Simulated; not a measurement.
# BaNa2NiO5, r2SCAN +U: a self-consistent calculation at fixed positions

Program: an electronic-structure code (development build), plane waves with its own PAW datasets. The cell is a known structure type with other elements put in, then strained and with its atoms displaced. It was generated, and needn't be a real material.

## Input

Lengths are in Å, energies in eV and positions fractional. Keys for the starting density, mixing and convergence are left out.

```yaml
crystal:
  lattice:
    - [-0.074384, 5.557798, 0.032912]
    - [3.560824, -0.04819, 0.128591]
    - [1.547945, 2.722424, -5.505211]
  atoms:
    - { symbol: Ba, position: [0.99791, 0.023769, 0.01888] }
    - { symbol: Na, position: [0.708033, 0.186173, 0.600037] }
    - { symbol: Na, position: [0.289281, 0.825669, 0.403436] }
    - { symbol: Ni, position: [0.509986, 0.507923, 0.990777] }
    - { symbol: O, position: [0.129202, 0.352072, 0.314302] }
    - { symbol: O, position: [0.567765, 0.412584, 0.307065] }
    - { symbol: O, position: [0.908118, 0.614738, 0.685073] }
    - { symbol: O, position: [0.409993, 0.673762, 0.720814] }
    - { symbol: O, position: [0.492491, 0.021162, 0.988564] }
kpoints:
  mp_grid: { grid: [4, 5, 3], shift: [0.5, 0.5, 0.0] }
magnetization:
  spin_polarized: true
scf:
  occupations: { method: cold, width: 0.0767 }
hamiltonian:
  pseudopotentials: { kind: paw }
  xc: r2scan
  hubbard:
    projectors: all-electron-ortho-atomic
    sites: [{ species: Ni, l: d, u: 5.09, j: 0.58 }]
basis:
  ecutwfc: 500
```

## Result

- Free energy: -17625.5651 eV per cell, -1958.3961 eV per atom (its zero depends on the PAW datasets)
- Energy extrapolated to zero smearing: -17625.5654 eV per cell
- Valence electrons: 76
- k-points at the start of the run: 30
- Spin: collinear
- Total spin moment of the cell: about 2.0 μB

Electrons near each atom are the smooth valence density's integral over a sphere (radii in Å: Ba 1.40, Na 1.40, Ni 1.38, O 0.95). The spheres may overlap, only waves up to 11 Å⁻¹ are summed, and the values aren't ionic charges. The spin moments are the program's own, from other spheres that don't overlap.

| Atom | Electrons | Spin moment, μB |
|---|---|---|
| Ba 1 | 7.40 | 0.00 |
| Na 2 | 8.77 | 0.00 |
| Na 3 | 8.89 | 0.00 |
| Ni 4 | 18.41 | -1.33 |
| O 5 | 5.48 | 0.76 |
| O 6 | 5.48 | 0.71 |
| O 7 | 5.47 | 0.73 |
| O 8 | 5.49 | 0.72 |
| O 9 | 5.80 | 0.35 |

Eigenvalues of the Hubbard occupation matrices (spin up; spin down):

- Ni 4 3d: 0.13 0.22 1.00 1.00 1.00; 0.86 0.95 0.98 0.99 0.99

Long-wave Fourier components of the smooth valence density, as its integral over the cell times exp(-iG·r), in electrons:

| h k l | d, Å | Re | Im |
|---|---|---|---|
| 0 0 1 | 5.575 | 8.12 | 0.92 |
| 1 0 0 | 4.999 | -20.1 | -0.89 |
| 1 0 1 | 4.947 | -22.6 | -0.20 |
| 0 1 0 | 3.457 | -11.8 | 0.29 |
| 0 1 1 | 3.318 | -11.2 | -0.33 |
| 1 0 -1 | 3.108 | -3.45 | 1.75 |
| 1 0 2 | 3.071 | 0.77 | -2.96 |
| 1 -1 0 | 3.031 | 0.81 | -0.19 |
| 1 1 1 | 2.957 | 1.55 | -1.11 |
| 0 0 2 | 2.788 | 11.3 | 2.55 |
| 2 0 1 | 2.778 | 16.6 | 1.12 |
| 1 -1 1 | 2.725 | 19.9 | -3.80 |
| 1 1 0 | 2.687 | 20.4 | -3.18 |
| 0 1 -1 | 2.665 | -2.23 | 0.19 |

This state isn't known to be the ground state.
